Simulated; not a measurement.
# S8Cu4Cd2Ge2, r2SCAN +U: a self-consistent calculation at fixed positions

Program: an electronic-structure code (development build), plane waves with its own PAW datasets. The cell is a slab in vacuum. It was generated, and needn't be a real material.

## Input

Lengths are in Å, energies in eV and positions fractional. Keys for the starting density, mixing and convergence are left out.

```yaml
crystal:
  lattice:
    - [7.550586, 0.0, 0.0]
    - [-0.458211, -13.55254, 0.0]
    - [0.0, 0.0, 11.505877]
  atoms:
    - { symbol: S, position: [0.245403, 0.091872, 0.169174] }
    - { symbol: S, position: [0.26126, 0.348071, 0.194781] }
    - { symbol: S, position: [0.776154, 0.092056, 0.151966] }
    - { symbol: S, position: [0.723423, 0.355528, 0.176876] }
    - { symbol: S, position: [0.004849, 0.847169, 0.219686] }
    - { symbol: S, position: [0.501715, 0.567583, 0.152015] }
    - { symbol: Cu, position: [0.250742, 0.957797, 0.231573] }
    - { symbol: Cu, position: [0.261148, 0.613539, 0.040056] }
    - { symbol: Cu, position: [0.761375, 0.945723, 0.245265] }
    - { symbol: Cu, position: [0.743398, 0.597367, 0.042567] }
    - { symbol: S, position: [0.005995, 0.606528, 0.158152] }
    - { symbol: S, position: [0.504586, 0.872768, 0.187565] }
    - { symbol: Cd, position: [0.014747, 0.454584, 0.243983] }
    - { symbol: Cd, position: [0.494445, 0.097138, 0.036114] }
    - { symbol: Ge, position: [0.000303, 0.105333, 0.045957] }
    - { symbol: Ge, position: [0.514476, 0.45404, 0.2398] }
kpoints:
  mp_grid: { grid: [3, 2, 1], shift: [0.5, 0.0, 0.0] }
magnetization:
  spin_polarized: false
scf:
  occupations: { method: gaussian, width: 0.0123 }
  lower_state_search: "off"
hamiltonian:
  pseudopotentials: { kind: paw }
  xc: r2scan
  hubbard:
    projectors: all-electron-ortho-atomic
    sites: [{ species: Cu, l: d, u_eff: 6.88 }]
basis:
  ecutwfc: 500
```

## Result

- Free energy: -58903.2162 eV per cell, -3681.4510 eV per atom (its zero depends on the PAW datasets)
- Energy extrapolated to zero smearing: -58903.2149 eV per cell
- Valence electrons: 192
- k-points at the start of the run: 4
- Spin: not polarised

Electrons near each atom are the smooth valence density's integral over a sphere (radii in Å: S 1.32, Cu 1.40, Cd 1.40, Ge 1.40). The spheres may overlap, only waves up to 11 Å⁻¹ are summed, and the values aren't ionic charges.

| Atom | Electrons |
|---|---|
| S 1 | 5.62 |
| S 2 | 5.19 |
| S 3 | 5.50 |
| S 4 | 5.24 |
| S 5 | 5.06 |
| S 6 | 5.86 |
| Cu 7 | 18.90 |
| Cu 8 | 18.22 |
| Cu 9 | 18.57 |
| Cu 10 | 18.29 |
| S 11 | 5.33 |
| S 12 | 5.13 |
| Cd 13 | 18.81 |
| Cd 14 | 18.61 |
| Ge 15 | 12.96 |
| Ge 16 | 13.55 |

Eigenvalues of the Hubbard occupation matrices (for one spin):

- Cu 7 3d: 0.95 0.95 0.99 0.99 1.00
- Cu 8 3d: 0.99 0.99 1.00 1.00 1.00
- Cu 9 3d: 0.95 0.97 0.99 0.99 0.99
- Cu 10 3d: 0.99 0.99 1.00 1.00 1.00

Long-wave Fourier components of the smooth valence density, as its integral over the cell times exp(-iG·r), in electrons:

| h k l | d, Å | Re | Im |
|---|---|---|---|
| 0 1 0 | 13.553 | 1.60 | 4.56 |
| 0 0 1 | 11.506 | 92.1 | -128 |
| 0 1 1 | 8.771 | -0.23 | -1.19 |
| 0 1 -1 | 8.771 | -5.37 | 6.43 |
| 1 0 0 | 7.546 | -0.76 | -1.55 |
| 0 2 0 | 6.776 | 76.6 | -24.7 |
| 1 -1 0 | 6.690 | -5.27 | -4.00 |
| 1 1 0 | 6.500 | -6.32 | 0.58 |
| 1 0 1 | 6.310 | -9.35 | -6.89 |
| 1 0 -1 | 6.310 | -7.18 | 4.30 |
| 0 2 1 | 5.839 | 47.1 | -121 |
| 0 2 -1 | 5.839 | 0.37 | -0.42 |
| 1 -1 1 | 5.783 | -6.13 | -3.11 |
| 1 -1 -1 | 5.783 | -3.12 | -5.54 |

This state isn't known to be the ground state.
